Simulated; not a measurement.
# InEr3, r2SCAN: a self-consistent calculation at fixed positions

Program: an electronic-structure code (development build), plane waves with its own PAW datasets. The cell is a known structure type with other elements put in, at an estimated volume. It was generated, and needn't be a real material.

## Input

Lengths are in Å, energies in eV and positions fractional. Keys for the starting density, mixing and convergence are left out.

```yaml
crystal:
  lattice:
    - [4.741715, 0.0, 0.0]
    - [0.0, 4.741715, 0.0]
    - [0.0, 0.0, 4.741715]
  atoms:
    - { symbol: In, position: [0.0, 0.0, 0.0] }
    - { symbol: Er, position: [0.0, 0.5, 0.5] }
    - { symbol: Er, position: [0.5, 0.0, 0.5] }
    - { symbol: Er, position: [0.5, 0.5, 0.0] }
kpoints:
  mp_grid: { grid: [4, 4, 4], shift: [0.5, 0.5, 0.5] }
magnetization:
  spin_polarized: false
scf:
  occupations: { method: fermi_dirac }
  lower_state_search: standard
hamiltonian:
  pseudopotentials: { kind: paw }
  xc: r2scan
basis:
  ecutwfc: 500
```

## Result

- Free energy: -41903.3076 eV per cell, -10475.8269 eV per atom (its zero depends on the PAW datasets)
- Energy extrapolated to zero smearing: -41902.7645 eV per cell
- Valence electrons: 79
- k-points at the start of the run: 32 (the crystal's symmetry wasn't imposed)
- Spin: not polarised

Electrons near each atom are the smooth valence density's integral over a sphere (radii in Å: In 1.40, Er 1.40). The spheres may overlap, only waves up to 11 Å⁻¹ are summed, and the values aren't ionic charges.

| Atom | Electrons |
|---|---|
| In 1 | 11.61 |
| Er 2 | 20.04 |
| Er 3 | 20.04 |
| Er 4 | 20.04 |

Long-wave Fourier components of the smooth valence density, as its integral over the cell times exp(-iG·r), in electrons:

| h k l | d, Å | Re | Im |
|---|---|---|---|
| 0 0 1 | 4.742 | -7.84 | 0.00 |
| 0 1 0 | 4.742 | -7.84 | 0.00 |
| 1 0 0 | 4.742 | -7.84 | 0.00 |
| 0 1 1 | 3.353 | -7.10 | 0.00 |
| 0 1 -1 | 3.353 | -7.10 | 0.00 |
| 1 0 1 | 3.353 | -7.10 | 0.00 |
| 1 0 -1 | 3.353 | -7.10 | 0.00 |
| 1 1 0 | 3.353 | -7.10 | 0.00 |
| 1 -1 0 | 3.353 | -7.10 | 0.00 |
| 1 1 1 | 2.738 | 47.7 | 0.00 |
| 1 1 -1 | 2.738 | 47.7 | 0.00 |
| 1 -1 1 | 2.738 | 47.7 | 0.00 |
| 1 -1 -1 | 2.738 | 47.7 | 0.00 |
| 0 0 2 | 2.371 | 42.6 | 0.00 |

This state isn't known to be the ground state.
